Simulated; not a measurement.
# Al2HgS4, PBE: a self-consistent calculation at fixed positions

Program: an electronic-structure code (development build), plane waves with its own PAW datasets. The cell matches entry 1537365 of the Crystallography Open Database, at 1.002 times its volume per atom.

## Input

Lengths are in Å, energies in eV and positions fractional. Keys for the starting density, mixing and convergence are left out.

```yaml
crystal:
  lattice:
    - [0.0, 5.490994, 0.0]
    - [5.490994, 0.0, 0.0]
    - [2.745497, 2.745497, -5.132798]
  atoms:
    - { symbol: Al, position: [0.5, 0.5, 0.0] }
    - { symbol: Hg, position: [0.0, 0.0, 0.0] }
    - { symbol: Al, position: [0.75, 0.25, 0.5] }
    - { symbol: S, position: [0.397, 0.417, 0.726] }
    - { symbol: S, position: [0.583, 0.123, 0.274] }
    - { symbol: S, position: [0.877, 0.857, 0.726] }
    - { symbol: S, position: [0.143, 0.603, 0.274] }
kpoints:
  mp_grid: { grid: [4, 4, 4], shift: [0.0, 0.0, 0.5] }
magnetization:
  spin_polarized: false
scf:
  occupations: { method: fermi_dirac }
  lower_state_search: "off"
hamiltonian:
  pseudopotentials: { kind: paw }
  xc: pbe
basis:
  ecutwfc: 420
```

## Result

- Free energy: -18502.3529 eV per cell, -2643.1933 eV per atom (its zero depends on the PAW datasets)
- Energy extrapolated to zero smearing: -18502.3529 eV per cell
- Valence electrons: 50
- k-points at the start of the run: 12
- Spin: not polarised

Electrons near each atom are the smooth valence density's integral over a sphere (radii in Å: Al 1.40, Hg 1.40, S 1.32). The spheres may overlap, only waves up to 11 Å⁻¹ are summed, and the values aren't ionic charges.

| Atom | Electrons |
|---|---|
| Al 1 | 2.46 |
| Hg 2 | 18.63 |
| Al 3 | 2.25 |
| S 4 | 5.42 |
| S 5 | 5.42 |
| S 6 | 5.42 |
| S 7 | 5.42 |

Long-wave Fourier components of the smooth valence density, as its integral over the cell times exp(-iG·r), in electrons:

| h k l | d, Å | Re | Im |
|---|---|---|---|
| 0 0 1 | 5.133 | 13.9 | 0.00 |
| 0 1 0 | 4.842 | 13.4 | -0.60 |
| 0 1 1 | 4.842 | 13.4 | 0.60 |
| 1 0 0 | 4.842 | 13.4 | 0.60 |
| 1 0 1 | 4.842 | 13.4 | -0.60 |
| 1 1 1 | 3.883 | 14.9 | 0.00 |
| 1 -1 0 | 3.883 | 14.9 | 0.00 |
| 1 1 0 | 3.097 | 13.8 | 10.9 |
| 1 1 2 | 3.097 | 13.8 | -10.9 |
| 1 -1 1 | 3.097 | 13.8 | 10.9 |
| 1 -1 -1 | 3.097 | 13.8 | -10.9 |
| 0 1 2 | 2.904 | 12.8 | -0.59 |
| 0 1 -1 | 2.904 | 12.8 | 0.59 |
| 1 0 2 | 2.904 | 12.8 | 0.59 |

This state isn't known to be the ground state.
